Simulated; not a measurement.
# Ge2Ag2Ca, r2SCAN: a self-consistent calculation at fixed positions

Program: an electronic-structure code (development build), plane waves with its own PAW datasets. The cell is a known structure type with other elements put in, at an estimated volume. It was generated, and needn't be a real material.

## Input

Lengths are in Å, energies in eV and positions fractional. Keys for the starting density, mixing and convergence are left out.

```yaml
crystal:
  lattice:
    - [0.0, 4.168502, 0.0]
    - [4.168502, 0.0, 0.0]
    - [2.084251, 2.084251, -5.622097]
  atoms:
    - { symbol: Ge, position: [0.384, 0.384, 0.232] }
    - { symbol: Ge, position: [0.616, 0.616, 0.768] }
    - { symbol: Ag, position: [0.75, 0.25, 0.5] }
    - { symbol: Ag, position: [0.25, 0.75, 0.5] }
    - { symbol: Ca, position: [0.0, 0.0, 0.0] }
kpoints:
  mp_grid: { grid: [5, 5, 3], shift: [0.0, 0.0, 0.0] }
magnetization:
  spin_polarized: false
scf:
  occupations: { method: cold, width: 0.0199 }
  lower_state_search: "off"
hamiltonian:
  pseudopotentials: { kind: paw }
  xc: r2scan
basis:
  ecutwfc: 500
```

## Result

- Free energy: -25636.6926 eV per cell, -5127.3385 eV per atom (its zero depends on the PAW datasets)
- Energy extrapolated to zero smearing: -25636.6926 eV per cell
- Valence electrons: 76
- k-points at the start of the run: 24
- Spin: not polarised

Electrons near each atom are the smooth valence density's integral over a sphere (radii in Å: Ge 1.40, Ag 1.40, Ca 1.40). The spheres may overlap, only waves up to 11 Å⁻¹ are summed, and the values aren't ionic charges.

| Atom | Electrons |
|---|---|
| Ge 1 | 13.17 |
| Ge 2 | 13.17 |
| Ag 3 | 18.32 |
| Ag 4 | 18.32 |
| Ca 5 | 8.41 |

Long-wave Fourier components of the smooth valence density, as its integral over the cell times exp(-iG·r), in electrons:

| h k l | d, Å | Re | Im |
|---|---|---|---|
| 0 0 1 | 5.622 | -22.6 | 0.00 |
| 0 1 0 | 3.909 | -9.75 | 0.00 |
| 0 1 1 | 3.909 | -9.75 | 0.00 |
| 1 0 0 | 3.909 | -9.75 | 0.00 |
| 1 0 1 | 3.909 | -9.75 | 0.00 |
| 1 1 1 | 2.948 | -0.34 | 0.00 |
| 1 -1 0 | 2.948 | -0.38 | 0.00 |
| 0 0 2 | 2.811 | 11.0 | 0.00 |
| 0 1 2 | 2.787 | 15.9 | 0.00 |
| 0 1 -1 | 2.787 | 15.9 | 0.00 |
| 1 0 2 | 2.787 | 15.9 | 0.00 |
| 1 0 -1 | 2.787 | 15.9 | 0.00 |
| 1 1 0 | 2.611 | 29.5 | 0.00 |
| 1 1 2 | 2.611 | 29.5 | 0.00 |

This state isn't known to be the ground state.
